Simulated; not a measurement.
# Ge2Er2Zn2, r2SCAN: a self-consistent calculation at fixed positions

Program: an electronic-structure code (development build), plane waves with its own PAW datasets. The cell is a known structure type with other elements put in, at an estimated volume. It was generated, and needn't be a real material.

## Input

Lengths are in Å, energies in eV and positions fractional. Keys for the starting density, mixing and convergence are left out.

```yaml
crystal:
  lattice:
    - [4.178647, 0.0, 0.0]
    - [-2.089323, 3.618819, 0.0]
    - [0.0, 0.0, 9.052016]
  atoms:
    - { symbol: Ge, position: [0.3333, 0.6667, 0.25] }
    - { symbol: Ge, position: [0.6666, 0.3333, 0.75] }
    - { symbol: Er, position: [0.0, 0.0, 0.0] }
    - { symbol: Er, position: [0.0, 0.0, 0.5] }
    - { symbol: Zn, position: [0.3333, 0.6667, 0.75] }
    - { symbol: Zn, position: [0.6666, 0.3333, 0.25] }
kpoints:
  mp_grid: { grid: [5, 5, 2], shift: [0.0, 0.0, 0.5] }
magnetization:
  spin_polarized: false
scf:
  occupations: { method: fermi_dirac }
  lower_state_search: standard
hamiltonian:
  pseudopotentials: { kind: paw }
  xc: r2scan
basis:
  ecutwfc: 500
```

## Result

- Free energy: -39454.2254 eV per cell, -6575.7042 eV per atom (its zero depends on the PAW datasets)
- Energy extrapolated to zero smearing: -39453.8221 eV per cell
- Valence electrons: 96
- k-points at the start of the run: 9
- Spin: not polarised

Electrons near each atom are the smooth valence density's integral over a sphere (radii in Å: Ge 1.40, Er 1.40, Zn 1.40). The spheres may overlap, only waves up to 11 Å⁻¹ are summed, and the values aren't ionic charges.

| Atom | Electrons |
|---|---|
| Ge 1 | 13.13 |
| Ge 2 | 13.13 |
| Er 3 | 19.84 |
| Er 4 | 19.84 |
| Zn 5 | 11.51 |
| Zn 6 | 11.51 |

Long-wave Fourier components of the smooth valence density, as its integral over the cell times exp(-iG·r), in electrons:

| h k l | d, Å | Re | Im |
|---|---|---|---|
| 0 0 2 | 4.526 | -8.08 | 0.00 |
| 0 1 0 | 3.619 | 12.2 | 0.00 |
| 1 -1 0 | 3.619 | 12.2 | -0.01 |
| 1 0 0 | 3.619 | 12.2 | -0.01 |
| 0 1 1 | 3.360 | 2.41 | 0.00 |
| 0 1 -1 | 3.360 | -2.41 | 0.00 |
| 1 -1 1 | 3.360 | 2.40 | 0.00 |
| 1 -1 -1 | 3.360 | -2.40 | 0.00 |
| 1 0 1 | 3.360 | -2.40 | 0.00 |
| 1 0 -1 | 3.360 | 2.40 | 0.00 |
| 0 1 2 | 2.826 | 45.5 | 0.00 |
| 0 1 -2 | 2.826 | 45.5 | 0.00 |
| 1 -1 2 | 2.826 | 45.5 | 0.01 |
| 1 -1 -2 | 2.826 | 45.5 | 0.01 |

This state isn't known to be the ground state.
